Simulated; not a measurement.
# W2Sn2Cu4Se8, PBE: a self-consistent calculation at fixed positions

Program: an electronic-structure code (development build), plane waves with its own PAW datasets. The cell is a known structure type with other elements put in, then strained and with its atoms displaced. It was generated, and needn't be a real material.

## Input

Lengths are in Å, energies in eV and positions fractional. Keys for the starting density, mixing and convergence are left out.

```yaml
crystal:
  lattice:
    - [-10.667416, -0.088578, 0.00617]
    - [-0.046623, -5.390833, 3.115397]
    - [0.042877, 5.480443, 3.26451]
  atoms:
    - { symbol: W, position: [0.992512, 0.636063, 0.645472] }
    - { symbol: W, position: [0.51381, 0.631584, 0.651654] }
    - { symbol: Sn, position: [0.743001, 0.382421, 0.097962] }
    - { symbol: Sn, position: [0.232014, 0.111274, 0.375129] }
    - { symbol: Cu, position: [0.867706, 0.010454, 0.447619] }
    - { symbol: Cu, position: [0.129409, 0.430322, 0.021929] }
    - { symbol: Cu, position: [0.619238, 0.994894, 0.414641] }
    - { symbol: Cu, position: [0.374987, 0.444984, 0.028024] }
    - { symbol: Se, position: [0.931093, 0.639344, 0.116235] }
    - { symbol: Se, position: [0.084108, 0.132935, 0.635221] }
    - { symbol: Se, position: [0.570507, 0.634898, 0.128067] }
    - { symbol: Se, position: [0.431382, 0.125351, 0.639195] }
    - { symbol: Se, position: [0.749659, 0.332244, 0.433469] }
    - { symbol: Se, position: [0.255186, 0.468862, 0.331494] }
    - { symbol: Se, position: [0.761741, 0.983099, 0.764715] }
    - { symbol: Se, position: [0.237629, 0.748731, 0.939787] }
kpoints:
  mp_grid: { grid: [2, 4, 3], shift: [0.5, 0.5, 0.5] }
magnetization:
  spin_polarized: false
scf:
  occupations: { method: fermi_dirac }
  lower_state_search: "off"
hamiltonian:
  pseudopotentials: { kind: paw }
  xc: pbe
basis:
  ecutwfc: 420
```

## Result

- Free energy: -103060.1068 eV per cell, -6441.2567 eV per atom (its zero depends on the PAW datasets)
- Energy extrapolated to zero smearing: -103059.8224 eV per cell
- Valence electrons: 260
- k-points at the start of the run: 12
- Spin: not polarised

Electrons near each atom are the smooth valence density's integral over a sphere (radii in Å: W 1.40, Sn 1.40, Cu 1.40, Se 1.40). The spheres may overlap, only waves up to 11 Å⁻¹ are summed, and the values aren't ionic charges.

| Atom | Electrons |
|---|---|
| W 1 | 11.81 |
| W 2 | 11.79 |
| Sn 3 | 12.69 |
| Sn 4 | 12.56 |
| Cu 5 | 18.69 |
| Cu 6 | 18.78 |
| Cu 7 | 18.78 |
| Cu 8 | 18.73 |
| Se 9 | 15.09 |
| Se 10 | 15.28 |
| Se 11 | 15.36 |
| Se 12 | 15.02 |
| Se 13 | 15.23 |
| Se 14 | 15.23 |
| Se 15 | 15.13 |
| Se 16 | 14.98 |

Long-wave Fourier components of the smooth valence density, as its integral over the cell times exp(-iG·r), in electrons:

| h k l | d, Å | Re | Im |
|---|---|---|---|
| 1 0 0 | 10.666 | 0.67 | 0.43 |
| 0 0 1 | 5.569 | -12.6 | -13.5 |
| 0 1 0 | 5.435 | -17.7 | -10.6 |
| 0 1 -1 | 5.434 | -69.4 | -2.52 |
| 2 0 0 | 5.333 | -23.3 | -5.37 |
| 1 0 -1 | 4.951 | -6.20 | -34.8 |
| 1 0 1 | 4.922 | 6.56 | -26.6 |
| 1 1 -1 | 4.874 | 5.97 | 1.48 |
| 1 1 0 | 4.862 | -4.15 | 32.5 |
| 1 -1 0 | 4.824 | 8.18 | 33.8 |
| 1 -1 1 | 4.809 | -2.06 | -1.52 |
| 2 0 -1 | 3.865 | -1.46 | -26.3 |
| 2 1 -1 | 3.838 | -26.7 | 5.88 |
| 2 0 1 | 3.838 | -9.33 | 24.8 |

This state isn't known to be the ground state.
